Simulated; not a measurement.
# KCdSe2O6, a composed functional: a self-consistent calculation at fixed positions

Program: an electronic-structure code (development build), plane waves with its own PAW datasets. The cell is a crystal's, with a point defect. It was generated, and needn't be a real material.

## Input

Lengths are in Å, energies in eV and positions fractional. Keys for the starting density, mixing and convergence are left out.

```yaml
crystal:
  lattice:
    - [5.851999, 0.104418, 0.081909]
    - [-2.835571, 4.708293, 0.020416]
    - [0.030518, -3.095105, 6.336818]
  atoms:
    - { symbol: K, position: [0.196426, 0.416465, 0.601728] }
    - { symbol: Cd, position: [0.971174, 0.010182, 0.018176] }
    - { symbol: Se, position: [0.61478, 0.232393, 0.861603] }
    - { symbol: Se, position: [0.384482, 0.765686, 0.133849] }
    - { symbol: O, position: [0.759015, 0.035372, 0.773004] }
    - { symbol: O, position: [0.742943, 0.472655, 0.740005] }
    - { symbol: O, position: [0.291342, 0.977304, 0.733959] }
    - { symbol: O, position: [0.278627, 0.969553, 0.238485] }
    - { symbol: O, position: [0.722832, 0.944028, 0.211228] }
    - { symbol: O, position: [0.272759, 0.57295, 0.284886] }
kpoints:
  mp_grid: { grid: [4, 4, 3], shift: [0.5, 0.0, 0.0] }
magnetization:
  spin_polarized: false
scf:
  occupations: { method: fermi_dirac }
  lower_state_search: "off"
hamiltonian:
  pseudopotentials: { kind: paw }
  xc: { exchange: { pbe: 0.29, b88: 0.71 }, correlation: pbe }
total_charge: -2
basis:
  ecutwfc: 420
```

## Result

- Free energy: -24152.7765 eV per cell, -2415.2776 eV per atom (its zero depends on the PAW datasets)
- Energy extrapolated to zero smearing: -24152.7186 eV per cell
- Valence electrons: 99
- k-points at the start of the run: 24
- Spin: not polarised

Electrons near each atom are the smooth valence density's integral over a sphere (radii in Å: K 1.40, Cd 1.40, Se 1.40, O 0.95). The spheres may overlap, only waves up to 11 Å⁻¹ are summed, and the values aren't ionic charges.

| Atom | Electrons |
|---|---|
| K 1 | 7.88 |
| Cd 2 | 18.98 |
| Se 3 | 17.38 |
| Se 4 | 18.03 |
| O 5 | 5.87 |
| O 6 | 5.77 |
| O 7 | 5.79 |
| O 8 | 6.06 |
| O 9 | 5.87 |
| O 10 | 5.80 |

Long-wave Fourier components of the smooth valence density, as its integral over the cell times exp(-iG·r), in electrons:

| h k l | d, Å | Re | Im |
|---|---|---|---|
| 0 0 1 | 6.374 | 31.0 | 2.97 |
| 1 0 0 | 4.941 | -5.12 | -3.43 |
| 1 -1 0 | 4.737 | -8.28 | 11.2 |
| 0 1 -1 | 4.590 | -1.85 | 7.07 |
| 1 0 -1 | 4.409 | 21.2 | 10.1 |
| 1 -1 1 | 4.381 | 22.7 | -1.96 |
| 0 1 0 | 4.301 | 23.7 | -0.41 |
| 1 0 1 | 3.542 | -16.5 | 10.0 |
| 1 -1 -1 | 3.405 | -15.2 | 2.66 |
| 0 1 -2 | 3.332 | -16.5 | -2.00 |
| 0 0 2 | 3.187 | -14.3 | -9.38 |
| 1 -1 2 | 3.031 | 37.1 | 1.22 |
| 0 1 1 | 3.017 | 43.7 | -3.02 |
| 1 0 -2 | 2.999 | 34.7 | 4.60 |

This state isn't known to be the ground state.
